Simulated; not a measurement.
# Rh6Pb6, r2SCAN: a self-consistent calculation at fixed positions

Program: an electronic-structure code (development build), plane waves with its own PAW datasets. The cell is a slab in vacuum. It was generated, and needn't be a real material.

## Input

Lengths are in Å, energies in eV and positions fractional. Keys for the starting density, mixing and convergence are left out.

```yaml
crystal:
  lattice:
    - [5.708457, 0.0, 0.0]
    - [2.720011, -6.593672, 0.0]
    - [0.0, 0.0, 22.72331179]
  atoms:
    - { symbol: Rh, position: [0.52625, 0.450872, 0.37406519] }
    - { symbol: Rh, position: [0.72037, 0.966502, 0.52759398] }
    - { symbol: Rh, position: [0.638735, 0.714652, 0.44092018] }
    - { symbol: Rh, position: [0.876559, 0.276412, 0.5991698] }
    - { symbol: Rh, position: [0.050979, 0.408429, 0.37924697] }
    - { symbol: Rh, position: [0.229067, 0.00791, 0.53286079] }
    - { symbol: Pb, position: [0.460667, 0.121307, 0.43479581] }
    - { symbol: Pb, position: [0.683135, 0.672567, 0.57560705] }
    - { symbol: Pb, position: [0.88684, 0.291996, 0.4664453] }
    - { symbol: Pb, position: [0.04965, 0.86288, 0.62593481] }
    - { symbol: Pb, position: [0.151149, 0.762014, 0.45011603] }
    - { symbol: Pb, position: [0.383042, 0.29655, 0.59646922] }
kpoints:
  mp_grid: { grid: [4, 3, 1], shift: [0.0, 0.0, 0.0] }
magnetization:
  spin_polarized: false
scf:
  occupations: { method: fermi_dirac }
  lower_state_search: "off"
hamiltonian:
  pseudopotentials: { kind: paw }
  xc: r2scan
efield:
  axis: 3
  dipole_correction: true
basis:
  ecutwfc: 500
```

## Result

- Free energy: -110010.7306 eV per cell, -9167.5609 eV per atom (its zero depends on the PAW datasets)
- Energy extrapolated to zero smearing: -110010.5323 eV per cell
- Valence electrons: 186
- k-points at the start of the run: 7
- Spin: not polarised

Electrons near each atom are the smooth valence density's integral over a sphere (radii in Å: Rh 1.40, Pb 1.40). The spheres may overlap, only waves up to 11 Å⁻¹ are summed, and the values aren't ionic charges.

| Atom | Electrons |
|---|---|
| Rh 1 | 16.01 |
| Rh 2 | 16.48 |
| Rh 3 | 16.20 |
| Rh 4 | 16.18 |
| Rh 5 | 16.14 |
| Rh 6 | 16.38 |
| Pb 7 | 12.19 |
| Pb 8 | 12.17 |
| Pb 9 | 12.20 |
| Pb 10 | 12.05 |
| Pb 11 | 12.02 |
| Pb 12 | 11.97 |

Long-wave Fourier components of the smooth valence density, as its integral over the cell times exp(-iG·r), in electrons:

| h k l | d, Å | Re | Im |
|---|---|---|---|
| 0 0 1 | 22.723 | -159 | -2.15 |
| 0 0 2 | 11.362 | 92.6 | 2.60 |
| 0 0 3 | 7.574 | -18.6 | -1.13 |
| 0 1 0 | 6.594 | 2.16 | -10.4 |
| 0 1 1 | 6.332 | -10.3 | 28.8 |
| 0 1 -1 | 6.332 | -6.36 | -16.1 |
| 0 1 2 | 5.703 | 22.7 | -28.5 |
| 0 1 -2 | 5.703 | 22.9 | 35.6 |
| 0 0 4 | 5.681 | -32.0 | -0.59 |
| 1 0 0 | 5.277 | 1.65 | 13.9 |
| 1 1 0 | 5.199 | -2.08 | -17.9 |
| 1 0 1 | 5.140 | -3.14 | -2.12 |
| 1 0 -1 | 5.140 | 3.15 | -24.8 |
| 1 1 1 | 5.068 | 2.79 | 24.8 |

This state isn't known to be the ground state.
